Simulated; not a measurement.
# Li2Pt2, HSE06: a self-consistent calculation at fixed positions

Program: an electronic-structure code (development build), plane waves with its own PAW datasets. The cell is strained, with displaced atoms. It was generated, and needn't be a real material.

## Input

Lengths are in Å, energies in eV and positions fractional. Keys for the starting density, mixing and convergence are left out.

```yaml
crystal:
  lattice:
    - [4.056817, 2.357929, -0.011085]
    - [-1.348984, 2.352234, 0.011966]
    - [2.685047, 0.013943, 4.090288]
  atoms:
    - { symbol: Li, position: [0.442523, 0.244419, 0.417286] }
    - { symbol: Li, position: [0.897117, 0.7403, 0.475069] }
    - { symbol: Pt, position: [0.912792, 0.978207, 0.070655] }
    - { symbol: Pt, position: [0.451168, 0.461337, 0.012858] }
kpoints:
  mp_grid: { grid: [3, 5, 3], shift: [0, 0, 0] }
magnetization:
  spin_polarized: false
scf:
  occupations: { method: fermi_dirac }
hamiltonian:
  pseudopotentials: { kind: paw }
  xc: hse06
basis:
  ecutwfc: 420
```

## Result

The hybrid ran on the mesh above. Its free energy and density were then corrected to a 5×7×5 mesh, by adding the change that a PBE run showed between the two meshes.

- Free energy: -25461.0411 eV per cell, -6365.2603 eV per atom (its zero depends on the PAW datasets)
- Valence electrons: 42
- k-points at the start of the run: 23
- Spin: not polarised

Electrons near each atom are the smooth valence density's integral over a sphere (radii in Å: Li 1.40, Pt 1.40). The spheres may overlap, only waves up to 11 Å⁻¹ are summed, and the values aren't ionic charges.

| Atom | Electrons |
|---|---|
| Li 1 | 4.27 |
| Li 2 | 3.60 |
| Pt 3 | 17.26 |
| Pt 4 | 17.21 |

Long-wave Fourier components of the smooth valence density, as its integral over the cell times exp(-iG·r), in electrons:

| h k l | d, Å | Re | Im |
|---|---|---|---|
| 0 0 1 | 4.102 | 21.8 | -8.52 |
| 1 0 0 | 4.082 | -1.68 | 3.58 |
| 1 0 1 | 4.064 | 0.15 | -1.54 |
| 0 1 0 | 2.581 | 0.16 | -0.99 |
| 0 1 -1 | 2.568 | -0.39 | 1.94 |
| 1 0 -1 | 2.368 | -3.00 | 2.71 |
| 1 0 2 | 2.358 | 0.27 | -4.17 |
| 1 1 0 | 2.354 | 11.7 | 12.3 |
| 2 0 1 | 2.346 | 12.8 | 5.94 |
| 1 -1 1 | 2.342 | 14.0 | 1.89 |
| 0 0 2 | 2.051 | 12.6 | -4.33 |
| 1 1 1 | 2.046 | 14.8 | 2.64 |
| 1 -1 0 | 2.043 | 14.0 | 0.42 |
| 2 0 0 | 2.041 | 9.91 | 12.1 |

This state isn't known to be the ground state.
